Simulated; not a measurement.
# Ce2CuN3, PBE +U with spin-orbit coupling: a self-consistent calculation at fixed positions

Program: an electronic-structure code (development build), plane waves with its own PAW datasets. The cell is a known structure type with other elements put in, at an estimated volume. It was generated, and needn't be a real material.

## Input

Lengths are in Å, energies in eV and positions fractional. Keys for the starting density, mixing and convergence are left out.

```yaml
crystal:
  lattice:
    - [0.0, 3.496242, 0.0]
    - [3.80627, 0.0, 0.0]
    - [1.903135, 1.748121, -6.323635]
  atoms:
    - { symbol: Ce, position: [0.35332, 0.35332, 0.29336] }
    - { symbol: Ce, position: [0.64668, 0.64668, 0.70664] }
    - { symbol: Cu, position: [0.0, 0.0, 0.0] }
    - { symbol: "N", position: [0.0, 0.5, 0.0] }
    - { symbol: "N", position: [0.1638, 0.1638, 0.6724] }
    - { symbol: "N", position: [0.8362, 0.8362, 0.3276] }
kpoints:
  mp_grid: { grid: [5, 5, 3], shift: [0.5, 0.0, 0.5] }
magnetization:
  noncollinear: true
  spin_orbit: true
scf:
  occupations: { method: fermi_dirac }
hamiltonian:
  pseudopotentials: { kind: paw_fr }
  xc: pbe
  hubbard:
    projectors: all-electron-ortho-atomic
    sites: [{ species: Ce, l: f, u_eff: 3.81 }]
basis:
  ecutwfc: 420
```

## Result

- Free energy: -20942.9729 eV per cell, -3490.4955 eV per atom (its zero depends on the PAW datasets)
- Energy extrapolated to zero smearing: -20942.8860 eV per cell
- Valence electrons: 58
- k-points at the start of the run: 38
- Spin: spinor wavefunctions, with every site's spin moment under 0.01 μB

Electrons near each atom are the smooth valence density's integral over a sphere (radii in Å: Ce 1.40, Cu 1.40, N 1.02). The spheres may overlap, only waves up to 11 Å⁻¹ are summed, and the values aren't ionic charges.

| Atom | Electrons |
|---|---|
| Ce 1 | 9.33 |
| Ce 2 | 9.33 |
| Cu 3 | 19.28 |
| N 4 | 4.90 |
| N 5 | 4.78 |
| N 6 | 4.78 |

Eigenvalues of the Hubbard occupation matrices (spin and orbital together):

- Ce 1 4f: 0.02 0.02 0.02 0.02 0.03 0.03 0.04 0.04 0.05 0.05 0.06 0.06 0.19 0.19
- Ce 2 4f: 0.02 0.02 0.02 0.02 0.03 0.03 0.04 0.04 0.05 0.05 0.06 0.06 0.19 0.19

Long-wave Fourier components of the smooth valence density, as its integral over the cell times exp(-iG·r), in electrons:

| h k l | d, Å | Re | Im |
|---|---|---|---|
| 0 0 1 | 6.324 | 12.9 | 0.00 |
| 0 1 0 | 3.645 | 8.47 | 0.00 |
| 0 1 1 | 3.645 | 8.47 | 0.00 |
| 1 0 0 | 3.370 | 16.3 | 0.00 |
| 1 0 1 | 3.370 | 16.3 | 0.00 |
| 0 0 2 | 3.162 | 5.99 | 0.00 |
| 0 1 2 | 2.825 | 11.7 | 0.00 |
| 0 1 -1 | 2.825 | 11.7 | 0.00 |
| 1 0 -1 | 2.691 | 17.4 | 0.00 |
| 1 0 2 | 2.691 | 17.4 | 0.00 |
| 1 1 1 | 2.575 | 23.0 | 0.00 |
| 1 -1 0 | 2.575 | 23.0 | 0.00 |
| 1 1 0 | 2.385 | 6.06 | 0.00 |
| 1 -1 1 | 2.385 | 6.06 | 0.00 |

A later search on this cell and these settings reached a state 97 meV per atom lower, so the state above isn't the ground state. An open f shell has many self-consistent states, and a run often ends in a higher one.
